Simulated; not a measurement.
# NiPbO3, a composed functional: a self-consistent calculation at fixed positions

Program: an electronic-structure code (development build), plane waves with its own PAW datasets. The cell is a known structure type with other elements put in, at an estimated volume. It was generated, and needn't be a real material.

## Input

Lengths are in Å, energies in eV and positions fractional. Keys for the starting density, mixing and convergence are left out.

```yaml
crystal:
  lattice:
    - [3.864604, 0.0, 0.0]
    - [0.0, 3.864604, 0.0]
    - [0.0, 0.0, 4.113011]
  atoms:
    - { symbol: Ni, position: [0.0, 0.0, 0.0337], spin: 2.0 }
    - { symbol: Pb, position: [0.5, 0.5, 0.5] }
    - { symbol: O, position: [0.0, 0.0, 0.6088] }
    - { symbol: O, position: [0.5, 0.0, 0.1123] }
    - { symbol: O, position: [0.0, 0.5, 0.1123] }
kpoints:
  mp_grid: { grid: [5, 5, 5], shift: [0, 0, 0] }
magnetization:
  spin_polarized: true
scf:
  occupations: { method: fermi_dirac, width: 0.0265 }
hamiltonian:
  pseudopotentials: { kind: paw }
  xc: { exchange: pbe, correlation: pbe, exx: { coeff: 0.34 } }
basis:
  ecutwfc: 420
```

## Result

- Free energy: -19441.5303 eV per cell, -3888.3061 eV per atom (its zero depends on the PAW datasets)
- Energy extrapolated to zero smearing: -19441.5303 eV per cell
- Valence electrons: 50
- k-points at the start of the run: 18
- Spin: collinear
- Total spin moment of the cell: about 0.0 μB

Electrons near each atom are the smooth valence density's integral over a sphere (radii in Å: Ni 1.38, Pb 1.40, O 0.95). The spheres may overlap, only waves up to 11 Å⁻¹ are summed, and the values aren't ionic charges. The spin moments are the program's own, from other spheres that don't overlap.

| Atom | Electrons | Spin moment, μB |
|---|---|---|
| Ni 1 | 18.32 | 1.21 |
| Pb 2 | 11.70 | -0.06 |
| O 3 | 5.61 | -0.46 |
| O 4 | 5.62 | -0.36 |
| O 5 | 5.62 | -0.36 |

Long-wave Fourier components of the smooth valence density, as the integral over the cell of the density times exp(-iG·r), in electrons:

| h k l | d, Å | Re | Im |
|---|---|---|---|
| 0 0 1 | 4.113 | 9.01 | -6.54 |
| 0 1 0 | 3.865 | 10.6 | 0.00 |
| 1 0 0 | 3.865 | 10.6 | 0.00 |
| 0 1 1 | 2.816 | 16.3 | 0.03 |
| 0 1 -1 | 2.816 | 16.4 | 0.04 |
| 1 0 1 | 2.816 | 16.3 | 0.03 |
| 1 0 -1 | 2.816 | 16.4 | 0.04 |
| 1 1 0 | 2.733 | 15.3 | -0.02 |
| 1 -1 0 | 2.733 | 15.2 | 0.00 |
| 1 1 1 | 2.276 | -2.24 | 4.50 |
| 1 1 -1 | 2.276 | -2.10 | -4.38 |
| 1 -1 1 | 2.276 | -2.22 | 4.48 |
| 1 -1 -1 | 2.276 | -2.22 | -4.48 |
| 0 0 2 | 2.057 | 15.9 | -13.6 |

This state isn't known to be the ground state.
